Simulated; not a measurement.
# BeK4N2, BLYP: a self-consistent calculation at fixed positions

Program: an electronic-structure code (development build), plane waves with its own PAW datasets. The cell is a known structure type with other elements put in, at an estimated volume. It was generated, and needn't be a real material.

## Input

Lengths are in Å, energies in eV and positions fractional. Keys for the starting density, mixing and convergence are left out.

```yaml
crystal:
  lattice:
    - [2.70029, 4.677038, 0.0]
    - [-2.70029, 4.677038, 0.0]
    - [0.0, -3.118022, 8.175926]
  atoms:
    - { symbol: Be, position: [0.0, 0.0, 0.0] }
    - { symbol: K, position: [0.37615, 0.37615, 0.12845] }
    - { symbol: K, position: [0.62385, 0.62385, 0.87155] }
    - { symbol: "N", position: [0.07985, 0.07985, 0.23955] }
    - { symbol: "N", position: [0.92015, 0.92015, 0.76045] }
    - { symbol: K, position: [0.20833, 0.20833, 0.62499] }
    - { symbol: K, position: [0.79167, 0.79167, 0.37501] }
kpoints:
  mp_grid: { grid: [4, 4, 3], shift: [0.5, 0.5, 0.5] }
magnetization:
  spin_polarized: false
scf:
  occupations: { method: fermi_dirac }
  lower_state_search: "off"
hamiltonian:
  pseudopotentials: { kind: paw }
  xc: blyp
basis:
  ecutwfc: 420
```

## Result

- Free energy: -7036.2203 eV per cell, -1005.1743 eV per atom (its zero depends on the PAW datasets)
- Energy extrapolated to zero smearing: -7036.2081 eV per cell
- Valence electrons: 48
- k-points at the start of the run: 16
- Spin: not polarised

Electrons near each atom are the smooth valence density's integral over a sphere (radii in Å: Be 1.31, K 1.40, N 1.02). The spheres may overlap, only waves up to 11 Å⁻¹ are summed, and the values aren't ionic charges.

| Atom | Electrons |
|---|---|
| Be 1 | 1.70 |
| K 2 | 7.84 |
| K 3 | 7.84 |
| N 4 | 4.44 |
| N 5 | 4.44 |
| K 6 | 7.81 |
| K 7 | 7.81 |

Long-wave Fourier components of the smooth valence density, as its integral over the cell times exp(-iG·r), in electrons:

| h k l | d, Å | Re | Im |
|---|---|---|---|
| 0 0 1 | 8.176 | 2.12 | 0.00 |
| 0 1 0 | 4.594 | 3.19 | 0.00 |
| 1 0 0 | 4.594 | 3.19 | 0.00 |
| 1 1 -1 | 4.594 | 3.19 | 0.00 |
| 0 1 -1 | 4.370 | -5.26 | 0.00 |
| 1 0 -1 | 4.370 | -5.26 | 0.00 |
| 1 1 0 | 4.370 | -5.26 | 0.00 |
| 0 0 2 | 4.088 | -8.51 | 0.00 |
| 1 1 -2 | 3.719 | -8.71 | 0.00 |
| 0 1 1 | 3.719 | -8.71 | 0.00 |
| 1 0 1 | 3.719 | -8.71 | 0.00 |
| 0 1 -2 | 3.385 | 13.4 | 0.00 |
| 1 1 1 | 3.385 | 13.4 | 0.00 |
| 1 0 -2 | 3.385 | 13.4 | 0.00 |

This state isn't known to be the ground state.
